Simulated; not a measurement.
# CoTa3N, a composed functional: a self-consistent calculation at fixed positions

Program: an electronic-structure code (development build), plane waves with its own PAW datasets. The cell is a known structure type with other elements put in, then strained and with its atoms displaced. It was generated, and needn't be a real material.

## Input

Lengths are in Å, energies in eV and positions fractional. Keys for the starting density, mixing and convergence are left out.

```yaml
crystal:
  lattice:
    - [4.203873, 0.016857, -0.030883]
    - [0.016857, 4.135254, 0.032818]
    - [-0.030883, 0.032818, 4.167685]
  atoms:
    - { symbol: Co, position: [0.007807, 0.972217, 0.017615] }
    - { symbol: Ta, position: [0.972647, 0.509659, 0.52663] }
    - { symbol: Ta, position: [0.533333, 0.978405, 0.522624] }
    - { symbol: Ta, position: [0.481825, 0.458617, 0.985254] }
    - { symbol: "N", position: [0.481933, 0.50065, 0.503615] }
kpoints:
  mp_grid: { grid: [4, 4, 4], shift: [0.0, 0.0, 0.5] }
magnetization:
  spin_polarized: false
scf:
  occupations: { method: cold, width: 0.1387 }
  lower_state_search: "off"
hamiltonian:
  pseudopotentials: { kind: paw }
  xc: { exchange: { slater: 0.12, b88: 0.88 }, correlation: pbe }
basis:
  ecutwfc: 420
```

## Result

- Free energy: -35277.7324 eV per cell, -7055.5465 eV per atom (its zero depends on the PAW datasets)
- Energy extrapolated to zero smearing: -35277.7353 eV per cell
- Valence electrons: 61
- k-points at the start of the run: 32
- Spin: not polarised

Electrons near each atom are the smooth valence density's integral over a sphere (radii in Å: Co 1.39, Ta 1.40, N 1.02). The spheres may overlap, only waves up to 11 Å⁻¹ are summed, and the values aren't ionic charges.

| Atom | Electrons |
|---|---|
| Co 1 | 16.59 |
| Ta 2 | 11.51 |
| Ta 3 | 11.59 |
| Ta 4 | 11.51 |
| N 5 | 5.37 |

Long-wave Fourier components of the smooth valence density, as its integral over the cell times exp(-iG·r), in electrons:

| h k l | d, Å | Re | Im |
|---|---|---|---|
| 1 0 0 | 4.203 | 1.63 | 1.24 |
| 0 0 1 | 4.167 | 1.63 | 2.11 |
| 0 1 0 | 4.135 | 1.59 | 2.00 |
| 1 0 -1 | 2.982 | 9.71 | -1.54 |
| 1 1 0 | 2.960 | 8.82 | 4.07 |
| 0 1 1 | 2.959 | 9.58 | -2.99 |
| 1 0 1 | 2.938 | 8.95 | -5.30 |
| 1 -1 0 | 2.936 | 9.52 | -2.62 |
| 0 1 -1 | 2.912 | 9.14 | 1.43 |
| 1 -1 -1 | 2.425 | 22.2 | -1.89 |
| 1 1 1 | 2.414 | 22.2 | 0.80 |
| 1 1 -1 | 2.412 | 22.1 | 5.23 |
| 1 -1 1 | 2.376 | 21.1 | -5.98 |
| 2 0 0 | 2.102 | 22.9 | 0.14 |

This state isn't known to be the ground state.
